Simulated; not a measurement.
# BeK4Bi2, PBE: a self-consistent calculation at fixed positions

Program: an electronic-structure code (development build), plane waves with its own PAW datasets. The cell is disordered. It was generated, and needn't be a real material.

## Input

Lengths are in Å, energies in eV and positions fractional. Keys for the starting density, mixing and convergence are left out.

```yaml
crystal:
  lattice:
    - [6.600055, -2.14494, 0.094543]
    - [-0.340743, 6.490251, 0.051772]
    - [-0.009574, -0.454552, 6.806296]
  atoms:
    - { symbol: Be, position: [0.937546, 0.020202, 0.262481] }
    - { symbol: K, position: [0.072071, 0.383216, 0.947641] }
    - { symbol: K, position: [0.180314, 0.929174, 0.637224] }
    - { symbol: Bi, position: [0.235289, 0.427252, 0.429945] }
    - { symbol: Bi, position: [0.764345, 0.701584, 0.953532] }
    - { symbol: K, position: [0.429293, 0.956041, 0.130642] }
    - { symbol: K, position: [0.726091, 0.402649, 0.508255] }
kpoints:
  mp_grid: { grid: [3, 3, 3], shift: [0.5, 0.0, 0.5] }
magnetization:
  spin_polarized: false
scf:
  occupations: { method: fermi_dirac }
  lower_state_search: "off"
hamiltonian:
  pseudopotentials: { kind: paw }
  xc: pbe
basis:
  ecutwfc: 420
```

## Result

- Free energy: -31036.6862 eV per cell, -4433.8123 eV per atom (its zero depends on the PAW datasets)
- Energy extrapolated to zero smearing: -31036.6708 eV per cell
- Valence electrons: 68
- k-points at the start of the run: 14
- Spin: not polarised

Electrons near each atom are the smooth valence density's integral over a sphere (radii in Å: Be 1.31, K 1.40, Bi 1.40). The spheres may overlap, only waves up to 11 Å⁻¹ are summed, and the values aren't ionic charges.

| Atom | Electrons |
|---|---|
| Be 1 | 1.25 |
| K 2 | 7.85 |
| K 3 | 7.86 |
| Bi 4 | 12.87 |
| Bi 5 | 12.85 |
| K 6 | 7.82 |
| K 7 | 7.84 |

Long-wave Fourier components of the smooth valence density, as its integral over the cell times exp(-iG·r), in electrons:

| h k l | d, Å | Re | Im |
|---|---|---|---|
| 0 0 1 | 6.809 | 0.44 | -0.33 |
| 1 0 0 | 6.479 | 6.00 | -5.39 |
| 0 1 0 | 6.060 | -11.7 | 2.31 |
| 1 -1 0 | 5.517 | 4.01 | -0.63 |
| 1 0 1 | 4.724 | -3.92 | 21.1 |
| 1 0 -1 | 4.664 | 5.23 | 6.28 |
| 0 1 -1 | 4.644 | 11.7 | 13.7 |
| 0 1 1 | 4.418 | 2.44 | 13.8 |
| 1 -1 1 | 4.410 | 10.8 | 5.84 |
| 1 -1 -1 | 4.173 | -5.99 | -2.22 |
| 1 1 0 | 3.800 | -15.6 | -7.19 |
| 2 -1 0 | 3.408 | 18.1 | 10.7 |
| 0 0 2 | 3.405 | 21.2 | 3.55 |
| 1 1 -1 | 3.353 | -23.0 | -9.89 |

This state isn't known to be the ground state.
